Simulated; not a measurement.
# Na8O6Ge2In4, PBE: a self-consistent calculation at fixed positions

Program: an electronic-structure code (development build), plane waves with its own PAW datasets. The cell is a stack of two films. It was generated, and needn't be a real material.

## Input

Lengths are in Å, energies in eV and positions fractional. Keys for the starting density, mixing and convergence are left out.

```yaml
crystal:
  lattice:
    - [4.975314, -0.036152, -0.028649]
    - [-0.040832, 5.659366, -0.005063]
    - [-0.074602, -0.011673, 13.057836]
  atoms:
    - { symbol: Na, position: [0.784234, 0.387482, 0.205434] }
    - { symbol: Na, position: [0.287705, 0.209993, 0.356182] }
    - { symbol: Na, position: [0.776827, 0.896929, 0.349479] }
    - { symbol: Na, position: [0.298117, 0.716133, 0.203436] }
    - { symbol: O, position: [0.897366, 0.150408, 0.057702] }
    - { symbol: O, position: [0.386334, 0.931736, 0.060522] }
    - { symbol: O, position: [0.304889, 0.337192, 0.17708] }
    - { symbol: O, position: [0.799709, 0.237061, 0.383589] }
    - { symbol: O, position: [0.309014, 0.834157, 0.382209] }
    - { symbol: O, position: [0.802262, 0.752428, 0.182229] }
    - { symbol: Ge, position: [0.251806, 0.207878, 0.064603] }
    - { symbol: Ge, position: [0.739644, 0.885466, 0.059124] }
    - { symbol: In, position: [0.240536, 0.214632, 0.646223] }
    - { symbol: In, position: [0.749982, 0.725231, 0.901025] }
    - { symbol: In, position: [0.244947, 0.711694, 0.51005] }
    - { symbol: In, position: [0.748998, 0.222886, 0.770877] }
    - { symbol: Na, position: [0.753723, 0.706775, 0.642248] }
    - { symbol: Na, position: [0.253742, 0.228713, 0.900154] }
    - { symbol: Na, position: [0.752566, 0.216863, 0.516667] }
    - { symbol: Na, position: [0.245079, 0.72333, 0.779682] }
kpoints:
  mp_grid: { grid: [4, 3, 2], shift: [0.5, 0.5, 0.0] }
magnetization:
  spin_polarized: false
scf:
  occupations: { method: fermi_dirac }
  lower_state_search: "off"
hamiltonian:
  pseudopotentials: { kind: paw }
  xc: pbe
basis:
  ecutwfc: 420
```

## Result

- Free energy: -46275.0046 eV per cell, -2313.7502 eV per atom (its zero depends on the PAW datasets)
- Energy extrapolated to zero smearing: -46274.9322 eV per cell
- Valence electrons: 188
- k-points at the start of the run: 12
- Spin: not polarised

Electrons near each atom are the smooth valence density's integral over a sphere (radii in Å: Na 1.40, O 0.95, Ge 1.40, In 1.40). The spheres may overlap, only waves up to 11 Å⁻¹ are summed, and the values aren't ionic charges.

| Atom | Electrons |
|---|---|
| Na 1 | 8.47 |
| Na 2 | 8.41 |
| Na 3 | 8.63 |
| Na 4 | 8.45 |
| O 5 | 5.89 |
| O 6 | 5.87 |
| O 7 | 5.79 |
| O 8 | 5.61 |
| O 9 | 5.69 |
| O 10 | 5.69 |
| Ge 11 | 15.02 |
| Ge 12 | 14.83 |
| In 13 | 11.45 |
| In 14 | 11.64 |
| In 15 | 11.81 |
| In 16 | 11.46 |
| Na 17 | 8.32 |
| Na 18 | 8.66 |
| Na 19 | 9.10 |
| Na 20 | 8.34 |

Long-wave Fourier components of the smooth valence density, as its integral over the cell times exp(-iG·r), in electrons:

| h k l | d, Å | Re | Im |
|---|---|---|---|
| 0 0 1 | 13.057 | 13.1 | -12.3 |
| 0 0 2 | 6.529 | 3.82 | -13.4 |
| 0 1 0 | 5.659 | 20.9 | -6.74 |
| 0 1 -1 | 5.196 | 6.51 | 5.66 |
| 0 1 1 | 5.189 | 10.2 | -6.40 |
| 1 0 0 | 4.975 | -0.93 | 0.32 |
| 1 0 -1 | 4.667 | 0.39 | 3.07 |
| 1 0 1 | 4.631 | -3.20 | 7.48 |
| 0 0 3 | 4.352 | -1.33 | -19.6 |
| 0 1 -2 | 4.280 | 21.5 | -3.31 |
| 0 1 2 | 4.272 | 15.1 | 2.77 |
| 1 0 -2 | 3.979 | 4.52 | -2.71 |
| 1 0 2 | 3.935 | -4.14 | -3.91 |
| 1 -1 0 | 3.763 | 11.4 | 10.4 |

This state isn't known to be the ground state.
